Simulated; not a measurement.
# I3CsGe, PBE: a self-consistent calculation at fixed positions

Program: an electronic-structure code (development build), plane waves with its own PAW datasets. The cell is strained, with displaced atoms. It was generated, and needn't be a real material.

## Input

Lengths are in Å, energies in eV and positions fractional. Keys for the starting density, mixing and convergence are left out.

```yaml
crystal:
  lattice:
    - [4.289021, 2.474146, 3.633336]
    - [-4.280405, 2.475276, 3.622384]
    - [0.005287, -4.944092, 3.624217]
  atoms:
    - { symbol: I, position: [0.56159, 0.037108, 0.525953] }
    - { symbol: I, position: [0.490062, 0.557484, 0.044648] }
    - { symbol: I, position: [0.981721, 0.509379, 0.477353] }
    - { symbol: Cs, position: [0.994804, 0.98034, 0.001062] }
    - { symbol: Ge, position: [0.527283, 0.50618, 0.545678] }
kpoints:
  mp_grid: { grid: [3, 3, 3], shift: [0.5, 0.0, 0.0] }
magnetization:
  spin_polarized: false
scf:
  occupations: { method: fermi_dirac }
  lower_state_search: "off"
hamiltonian:
  pseudopotentials: { kind: paw }
  xc: pbe
basis:
  ecutwfc: 420
```

## Result

- Free energy: -32508.6151 eV per cell, -6501.7230 eV per atom (its zero depends on the PAW datasets)
- Energy extrapolated to zero smearing: -32508.6150 eV per cell
- Valence electrons: 74
- k-points at the start of the run: 14
- Spin: not polarised

Electrons near each atom are the smooth valence density's integral over a sphere (radii in Å: I 1.40, Cs 1.40, Ge 1.40). The spheres may overlap, only waves up to 11 Å⁻¹ are summed, and the values aren't ionic charges.

| Atom | Electrons |
|---|---|
| I 1 | 15.07 |
| I 2 | 15.08 |
| I 3 | 15.08 |
| Cs 4 | 6.67 |
| Ge 5 | 12.41 |

Long-wave Fourier components of the smooth valence density, as its integral over the cell times exp(-iG·r), in electrons:

| h k l | d, Å | Re | Im |
|---|---|---|---|
| 1 0 0 | 6.138 | -19.4 | 8.70 |
| 0 0 1 | 6.127 | -20.3 | -0.34 |
| 0 1 0 | 6.126 | -20.1 | 3.99 |
| 1 0 1 | 4.391 | 0.93 | -12.2 |
| 1 1 0 | 4.389 | 4.87 | 1.48 |
| 0 1 1 | 4.381 | 6.21 | 11.0 |
| 1 -1 0 | 4.285 | 2.31 | 3.10 |
| 0 1 -1 | 4.284 | 2.66 | 2.79 |
| 1 0 -1 | 4.283 | 3.56 | -5.35 |
| 1 1 1 | 3.627 | 24.4 | -6.73 |
| 1 -1 1 | 3.514 | 27.5 | 5.47 |
| 1 1 -1 | 3.512 | 26.7 | -6.39 |
| 1 -1 -1 | 3.509 | 25.3 | 5.98 |
| 2 0 0 | 3.069 | 39.9 | -6.53 |

This state isn't known to be the ground state.
